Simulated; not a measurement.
# F6NaYH2, HSE06: a self-consistent calculation at fixed positions

Program: an electronic-structure code (development build), plane waves with its own PAW datasets. The cell is a known structure type with other elements put in, at an estimated volume. It was generated, and needn't be a real material.

## Input

Lengths are in Å, energies in eV and positions fractional. Keys for the starting density, mixing and convergence are left out.

```yaml
crystal:
  lattice:
    - [0.0, 3.859455, 3.859455]
    - [3.859455, 0.0, 3.859455]
    - [3.859455, 3.859455, 0.0]
  atoms:
    - { symbol: F, position: [0.756, 0.244, 0.244] }
    - { symbol: F, position: [0.244, 0.756, 0.244] }
    - { symbol: F, position: [0.244, 0.756, 0.756] }
    - { symbol: F, position: [0.756, 0.244, 0.756] }
    - { symbol: F, position: [0.244, 0.244, 0.756] }
    - { symbol: F, position: [0.756, 0.756, 0.244] }
    - { symbol: Na, position: [0.5, 0.5, 0.5] }
    - { symbol: "Y", position: [0.0, 0.0, 0.0] }
    - { symbol: H, position: [0.25, 0.25, 0.25] }
    - { symbol: H, position: [0.75, 0.75, 0.75] }
kpoints:
  mp_grid: { grid: [2, 2, 2], shift: [0, 0, 0] }
magnetization:
  spin_polarized: false
scf:
  occupations: { method: cold, width: 0.0484 }
hamiltonian:
  pseudopotentials: { kind: paw }
  xc: hse06
basis:
  ecutwfc: 420
```

## Result

The hybrid ran on the mesh above. Its free energy and density were then corrected to a 4×4×4 mesh, by adding the change that a PBE run showed between the two meshes.

- Free energy: -10211.1679 eV per cell, -1021.1168 eV per atom (its zero depends on the PAW datasets)
- Valence electrons: 64
- k-points at the start of the run: 3
- Spin: not polarised

Electrons near each atom are the smooth valence density's integral over a sphere (radii in Å: F 0.96, Na 1.40, Y 1.40, H 0.66). The spheres may overlap, only waves up to 11 Å⁻¹ are summed, and the values aren't ionic charges.

| Atom | Electrons |
|---|---|
| F 1 | 6.83 |
| F 2 | 6.83 |
| F 3 | 6.83 |
| F 4 | 6.83 |
| F 5 | 6.83 |
| F 6 | 6.83 |
| Na 7 | 9.66 |
| Y 8 | 11.06 |
| H 9 | 0.13 |
| H 10 | 0.13 |

Long-wave Fourier components of the smooth valence density, as its integral over the cell times exp(-iG·r), in electrons:

| h k l | d, Å | Re | Im |
|---|---|---|---|
| 0 0 1 | 4.457 | 1.29 | 0.00 |
| 0 1 0 | 4.457 | 1.29 | 0.00 |
| 1 0 0 | 4.457 | 1.29 | 0.00 |
| 1 1 1 | 4.457 | 1.29 | 0.00 |
| 0 1 1 | 3.860 | 26.0 | 0.00 |
| 1 0 1 | 3.860 | 26.0 | 0.00 |
| 1 1 0 | 3.860 | 26.0 | 0.00 |
| 0 1 -1 | 2.729 | 1.13 | 0.00 |
| 1 0 -1 | 2.729 | 1.13 | 0.00 |
| 1 1 2 | 2.729 | 1.13 | 0.00 |
| 1 2 1 | 2.729 | 1.13 | 0.00 |
| 1 -1 0 | 2.729 | 1.13 | 0.00 |
| 2 1 1 | 2.729 | 1.13 | 0.00 |
| 0 1 2 | 2.327 | -2.38 | 0.00 |

This state isn't known to be the ground state.
